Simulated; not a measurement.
# Sc2Ru4, r2SCAN +U: a self-consistent calculation at fixed positions

Program: an electronic-structure code (development build), plane waves with its own PAW datasets. The cell is a known structure type with other elements put in, at an estimated volume. It was generated, and needn't be a real material.

## Input

Lengths are in Å, energies in eV and positions fractional. Keys for the starting density, mixing and convergence are left out.

```yaml
crystal:
  lattice:
    - [0.0, 3.49412629, 3.49412629]
    - [3.49412629, 0.0, 3.49412629]
    - [3.49412629, 3.49412629, 0.0]
  atoms:
    - { symbol: Sc, position: [0.0, 0.0, 0.0] }
    - { symbol: Sc, position: [0.25, 0.25, 0.25] }
    - { symbol: Ru, position: [0.625, 0.625, 0.625] }
    - { symbol: Ru, position: [0.125, 0.625, 0.625] }
    - { symbol: Ru, position: [0.625, 0.625, 0.125] }
    - { symbol: Ru, position: [0.625, 0.125, 0.625] }
kpoints:
  mp_grid: { grid: [5, 5, 5], shift: [0.0, 0.0, 0.0] }
magnetization:
  spin_polarized: false
scf:
  occupations: { method: fermi_dirac, width: 0.1158 }
  lower_state_search: "off"
hamiltonian:
  pseudopotentials: { kind: paw }
  xc: r2scan
  hubbard:
    projectors: all-electron-ortho-atomic
    sites: [{ species: Ru, l: d, u: 2.72, j: 0.44 }]
basis:
  ecutwfc: 500
```

## Result

- Free energy: -27836.5821 eV per cell, -4639.4303 eV per atom (its zero depends on the PAW datasets)
- Energy extrapolated to zero smearing: -27836.4967 eV per cell
- Valence electrons: 86
- k-points at the start of the run: 10
- Spin: not polarised

Electrons near each atom are the smooth valence density's integral over a sphere (radii in Å: Sc 1.40, Ru 1.40). The spheres may overlap, only waves up to 11 Å⁻¹ are summed, and the values aren't ionic charges.

| Atom | Electrons |
|---|---|
| Sc 1 | 9.80 |
| Sc 2 | 9.80 |
| Ru 3 | 15.87 |
| Ru 4 | 15.87 |
| Ru 5 | 15.87 |
| Ru 6 | 15.87 |

Eigenvalues of the Hubbard occupation matrices (for one spin):

- Ru 3 4d: 0.67 0.67 0.79 0.79 0.79
- Ru 4 4d: 0.67 0.67 0.79 0.79 0.79
- Ru 5 4d: 0.67 0.67 0.79 0.79 0.79
- Ru 6 4d: 0.67 0.67 0.79 0.79 0.79

Long-wave Fourier components of the smooth valence density, as the integral over the cell of the density times exp(-iG·r), in electrons:

| h k l | d, Å | Re | Im |
|---|---|---|---|
| 0 0 1 | 4.035 | -9.13 | 9.13 |
| 0 1 0 | 4.035 | -9.13 | 9.13 |
| 1 0 0 | 4.035 | -9.13 | 9.13 |
| 1 1 1 | 4.035 | -9.13 | -9.13 |
| 0 1 -1 | 2.471 | 10.3 | 0.00 |
| 1 0 -1 | 2.471 | 10.3 | 0.00 |
| 1 1 2 | 2.471 | 10.3 | 0.00 |
| 1 2 1 | 2.471 | 10.3 | 0.00 |
| 1 -1 0 | 2.471 | 10.3 | 0.00 |
| 2 1 1 | 2.471 | 10.3 | 0.00 |
| 0 1 2 | 2.107 | 13.3 | 13.3 |
| 0 2 1 | 2.107 | 13.3 | 13.3 |
| 1 0 2 | 2.107 | 13.3 | 13.3 |
| 1 1 -1 | 2.107 | 13.3 | -13.3 |

This state isn't known to be the ground state.
